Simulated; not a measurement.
# CdSb2Te4, a composed functional: a self-consistent calculation at fixed positions

Program: an electronic-structure code (development build), plane waves with its own PAW datasets. The cell is a known structure type with other elements put in, at an estimated volume. It was generated, and needn't be a real material.

## Input

Lengths are in Å, energies in eV and positions fractional. Keys for the starting density, mixing and convergence are left out.

```yaml
crystal:
  lattice:
    - [0.0, 6.264234, 0.0]
    - [6.264234, 0.0, 0.0]
    - [3.132117, 3.132117, -6.259691]
  atoms:
    - { symbol: Cd, position: [0.0, 0.0, 0.0] }
    - { symbol: Sb, position: [0.5, 0.5, 0.0] }
    - { symbol: Sb, position: [0.75, 0.25, 0.5] }
    - { symbol: Te, position: [0.37, 0.39, 0.74] }
    - { symbol: Te, position: [0.61, 0.11, 0.26] }
    - { symbol: Te, position: [0.89, 0.87, 0.74] }
    - { symbol: Te, position: [0.13, 0.63, 0.26] }
kpoints:
  mp_grid: { grid: [2, 2, 2], shift: [0, 0, 0] }
magnetization:
  spin_polarized: false
scf:
  occupations: { method: gaussian, width: 0.1111 }
hamiltonian:
  pseudopotentials: { kind: paw }
  xc:
    exchange: pbe
    correlation: pbe
    exx: { coeff: 0.37, omega: 0.203 }
basis:
  ecutwfc: 420
```

## Result

The hybrid ran on the mesh above. Its free energy and density were then corrected to a 3×3×3 mesh, by adding the change that a PBE run showed between the two meshes.

- Free energy: -49185.9286 eV per cell, -7026.5612 eV per atom (its zero depends on the PAW datasets)
- Valence electrons: 114
- k-points at the start of the run: 4
- Spin: not polarised

Electrons near each atom are the smooth valence density's integral over a sphere (radii in Å: Cd 1.40, Sb 1.40, Te 1.40). The spheres may overlap, only waves up to 11 Å⁻¹ are summed, and the values aren't ionic charges.

| Atom | Electrons |
|---|---|
| Cd 1 | 18.78 |
| Sb 2 | 13.11 |
| Sb 3 | 13.12 |
| Te 4 | 14.22 |
| Te 5 | 14.22 |
| Te 6 | 14.22 |
| Te 7 | 14.22 |

Long-wave Fourier components of the smooth valence density, as its integral over the cell times exp(-iG·r), in electrons:

| h k l | d, Å | Re | Im |
|---|---|---|---|
| 0 0 1 | 6.260 | 14.4 | 0.00 |
| 0 1 0 | 5.602 | 5.09 | -9.89 |
| 0 1 1 | 5.602 | 5.09 | 9.89 |
| 1 0 0 | 5.602 | 5.09 | 9.89 |
| 1 0 1 | 5.602 | 5.09 | -9.89 |
| 1 1 1 | 4.429 | 16.0 | 0.00 |
| 1 -1 0 | 4.429 | 16.0 | 0.00 |
| 1 1 0 | 3.616 | 35.1 | 43.3 |
| 1 1 2 | 3.616 | 35.1 | -43.3 |
| 1 -1 1 | 3.616 | 35.1 | 43.3 |
| 1 -1 -1 | 3.616 | 35.1 | -43.3 |
| 0 1 2 | 3.473 | 4.86 | -11.4 |
| 0 1 -1 | 3.473 | 4.86 | 11.4 |
| 1 0 2 | 3.473 | 4.86 | 11.4 |

This state isn't known to be the ground state.
